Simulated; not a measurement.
# Pd4Cl4S4, a composed functional: a self-consistent calculation at fixed positions

Program: an electronic-structure code (development build), plane waves with its own PAW datasets. The cell is a known structure type with other elements put in, at an estimated volume. It was generated, and needn't be a real material.

## Input

Lengths are in Å, energies in eV and positions fractional. Keys for the starting density, mixing and convergence are left out.

```yaml
crystal:
  lattice:
    - [6.229328, 0.0, 0.0]
    - [0.0, 6.229328, 0.0]
    - [0.0, 0.0, 6.229328]
  atoms:
    - { symbol: Pd, position: [0.9997, 0.9997, 0.9997] }
    - { symbol: Pd, position: [0.5003, 0.0003, 0.4997] }
    - { symbol: Pd, position: [0.4997, 0.5003, 0.0003] }
    - { symbol: Pd, position: [0.0003, 0.4997, 0.5003] }
    - { symbol: Cl, position: [0.6129, 0.6129, 0.6129] }
    - { symbol: Cl, position: [0.8871, 0.3871, 0.1129] }
    - { symbol: Cl, position: [0.1129, 0.8871, 0.3871] }
    - { symbol: Cl, position: [0.3871, 0.1129, 0.8871] }
    - { symbol: S, position: [0.3919, 0.3919, 0.3919] }
    - { symbol: S, position: [0.1081, 0.6081, 0.8919] }
    - { symbol: S, position: [0.8919, 0.1081, 0.6081] }
    - { symbol: S, position: [0.6081, 0.8919, 0.1081] }
kpoints:
  mp_grid: { grid: [3, 3, 3], shift: [0.0, 0.0, 0.0] }
magnetization:
  spin_polarized: false
scf:
  occupations: { method: fermi_dirac }
  lower_state_search: "off"
hamiltonian:
  pseudopotentials: { kind: paw }
  xc: { exchange: r2scan, correlation: pbesol }
basis:
  ecutwfc: 500
```

## Result

- Free energy: -35954.5694 eV per cell, -2996.2141 eV per atom (its zero depends on the PAW datasets)
- Energy extrapolated to zero smearing: -35954.3320 eV per cell
- Valence electrons: 124
- k-points at the start of the run: 4
- Spin: not polarised

Electrons near each atom are the smooth valence density's integral over a sphere (radii in Å: Pd 1.40, Cl 1.28, S 1.32). The spheres may overlap, only waves up to 11 Å⁻¹ are summed, and the values aren't ionic charges.

| Atom | Electrons |
|---|---|
| Pd 1 | 17.03 |
| Pd 2 | 17.03 |
| Pd 3 | 17.03 |
| Pd 4 | 17.03 |
| Cl 5 | 6.21 |
| Cl 6 | 6.21 |
| Cl 7 | 6.21 |
| Cl 8 | 6.21 |
| S 9 | 5.10 |
| S 10 | 5.10 |
| S 11 | 5.10 |
| S 12 | 5.10 |

Long-wave Fourier components of the smooth valence density, as its integral over the cell times exp(-iG·r), in electrons:

| h k l | d, Å | Re | Im |
|---|---|---|---|
| 0 1 1 | 4.405 | 0.00 | -1.84 |
| 0 1 -1 | 4.405 | 0.00 | -1.84 |
| 1 0 1 | 4.405 | 0.00 | -1.84 |
| 1 0 -1 | 4.405 | 0.00 | 1.84 |
| 1 1 0 | 4.405 | 0.00 | -1.84 |
| 1 -1 0 | 4.405 | 0.00 | -1.84 |
| 1 1 1 | 3.596 | 38.9 | -1.51 |
| 1 1 -1 | 3.596 | 38.9 | 1.51 |
| 1 -1 1 | 3.596 | 38.9 | 1.51 |
| 1 -1 -1 | 3.596 | 38.9 | -1.51 |
| 0 0 2 | 3.115 | 52.2 | 0.00 |
| 0 2 0 | 3.115 | 52.2 | 0.00 |
| 2 0 0 | 3.115 | 52.2 | 0.00 |
| 0 1 2 | 2.786 | 0.00 | 2.79 |

This state isn't known to be the ground state.
